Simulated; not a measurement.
# Ge4Se4, PBE: a self-consistent calculation at fixed positions

Program: an electronic-structure code (development build), plane waves with its own PAW datasets. The cell is strained, with displaced atoms. It was generated, and needn't be a real material.

## Input

Lengths are in Å, energies in eV and positions fractional. Keys for the starting density, mixing and convergence are left out.

```yaml
crystal:
  lattice:
    - [4.263894, -0.036452, 0.021052]
    - [-0.089638, 10.398341, 0.084502]
    - [0.01842, 0.030068, 3.796635]
  atoms:
    - { symbol: Ge, position: [0.138974, 0.14048, 0.351669] }
    - { symbol: Ge, position: [0.796825, 0.87814, 0.688988] }
    - { symbol: Ge, position: [0.697568, 0.383913, 0.687336] }
    - { symbol: Ge, position: [0.403575, 0.63337, 0.166404] }
    - { symbol: Se, position: [0.478154, 0.831344, 0.235673] }
    - { symbol: Se, position: [0.564586, 0.12469, 0.785963] }
    - { symbol: Se, position: [0.045315, 0.646148, 0.835322] }
    - { symbol: Se, position: [0.000933, 0.366522, 0.31014] }
kpoints:
  mp_grid: { grid: [4, 2, 5], shift: [0.0, 0.5, 0.5] }
magnetization:
  spin_polarized: false
scf:
  occupations: { method: fermi_dirac }
  lower_state_search: "off"
hamiltonian:
  pseudopotentials: { kind: paw }
  xc: pbe
basis:
  ecutwfc: 420
```

## Result

- Free energy: -39051.5723 eV per cell, -4881.4465 eV per atom (its zero depends on the PAW datasets)
- Energy extrapolated to zero smearing: -39051.5684 eV per cell
- Valence electrons: 120
- k-points at the start of the run: 20
- Spin: not polarised

Electrons near each atom are the smooth valence density's integral over a sphere (radii in Å: Ge 1.40, Se 1.40). The spheres may overlap, only waves up to 11 Å⁻¹ are summed, and the values aren't ionic charges.

| Atom | Electrons |
|---|---|
| Ge 1 | 12.75 |
| Ge 2 | 12.93 |
| Ge 3 | 13.39 |
| Ge 4 | 13.69 |
| Se 5 | 15.53 |
| Se 6 | 15.03 |
| Se 7 | 15.47 |
| Se 8 | 15.63 |

Long-wave Fourier components of the smooth valence density, as its integral over the cell times exp(-iG·r), in electrons:

| h k l | d, Å | Re | Im |
|---|---|---|---|
| 0 1 0 | 10.396 | -2.02 | 3.30 |
| 0 2 0 | 5.198 | -13.9 | -1.47 |
| 1 0 0 | 4.263 | -1.76 | 6.01 |
| 1 -1 0 | 3.969 | -20.1 | 13.5 |
| 1 1 0 | 3.921 | -8.76 | -6.39 |
| 0 0 1 | 3.796 | -3.52 | 0.84 |
| 0 1 1 | 3.585 | -3.47 | 20.2 |
| 0 1 -1 | 3.547 | -7.83 | 11.7 |
| 0 3 0 | 3.465 | -1.16 | -10.8 |
| 1 -2 0 | 3.325 | 30.9 | 1.98 |
| 1 2 0 | 3.269 | -28.4 | 8.43 |
| 0 2 1 | 3.090 | 3.92 | -9.52 |
| 0 2 -1 | 3.042 | -6.89 | -25.7 |
| 1 0 1 | 2.849 | -38.8 | -4.37 |

This state isn't known to be the ground state.
